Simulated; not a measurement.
# Pt4Sn4, PBE: a self-consistent calculation at fixed positions

Program: an electronic-structure code (development build), plane waves with its own PAW datasets. The cell is a known structure type with other elements put in, then strained and with its atoms displaced. It was generated, and needn't be a real material.

## Input

Lengths are in Å, energies in eV and positions fractional. Keys for the starting density, mixing and convergence are left out.

```yaml
crystal:
  lattice:
    - [6.327016, -0.045402, 0.020157]
    - [-0.044037, 6.104849, -0.011407]
    - [0.012343, -0.007202, 3.964468]
  atoms:
    - { symbol: Pt, position: [0.179065, 0.981279, 0.247252] }
    - { symbol: Pt, position: [0.821674, 0.990221, 0.750014] }
    - { symbol: Pt, position: [0.630997, 0.527661, 0.790161] }
    - { symbol: Pt, position: [0.286413, 0.530542, 0.25027] }
    - { symbol: Sn, position: [0.588018, 0.190459, 0.170975] }
    - { symbol: Sn, position: [0.408734, 0.797701, 0.717925] }
    - { symbol: Sn, position: [0.109356, 0.301232, 0.782366] }
    - { symbol: Sn, position: [0.917215, 0.686517, 0.276184] }
kpoints:
  mp_grid: { grid: [3, 3, 5], shift: [0.5, 0.5, 0.5] }
magnetization:
  spin_polarized: false
scf:
  occupations: { method: methfessel_paxton, width: 0.0132 }
  lower_state_search: "off"
hamiltonian:
  pseudopotentials: { kind: paw }
  xc: pbe
basis:
  ecutwfc: 420
```

## Result

- Free energy: -74189.9617 eV per cell, -9273.7452 eV per atom (its zero depends on the PAW datasets)
- Energy extrapolated to zero smearing: -74189.9617 eV per cell
- Valence electrons: 128
- k-points at the start of the run: 23
- Spin: not polarised

Electrons near each atom are the smooth valence density's integral over a sphere (radii in Å: Pt 1.40, Sn 1.40). The spheres may overlap, only waves up to 11 Å⁻¹ are summed, and the values aren't ionic charges.

| Atom | Electrons |
|---|---|
| Pt 1 | 17.20 |
| Pt 2 | 17.10 |
| Pt 3 | 17.32 |
| Pt 4 | 17.27 |
| Sn 5 | 12.37 |
| Sn 6 | 12.85 |
| Sn 7 | 12.39 |
| Sn 8 | 12.55 |

Long-wave Fourier components of the smooth valence density, as its integral over the cell times exp(-iG·r), in electrons:

| h k l | d, Å | Re | Im |
|---|---|---|---|
| 1 0 0 | 6.326 | -1.25 | -5.71 |
| 0 1 0 | 6.104 | -0.13 | 8.56 |
| 1 -1 0 | 4.425 | 11.8 | 4.37 |
| 1 1 0 | 4.362 | 13.7 | 3.13 |
| 0 0 1 | 3.964 | 6.68 | 0.48 |
| 1 0 1 | 3.369 | -27.0 | -3.33 |
| 1 0 -1 | 3.350 | 19.0 | 10.1 |
| 0 1 -1 | 3.330 | -3.37 | -8.83 |
| 0 1 1 | 3.319 | -0.01 | -7.30 |
| 2 0 0 | 3.163 | -12.1 | -7.19 |
| 0 2 0 | 3.052 | 17.2 | -5.95 |
| 1 -1 1 | 2.963 | -26.2 | 8.88 |
| 1 -1 -1 | 2.942 | 27.7 | -13.4 |
| 1 1 1 | 2.936 | 24.4 | 1.39 |

This state isn't known to be the ground state.
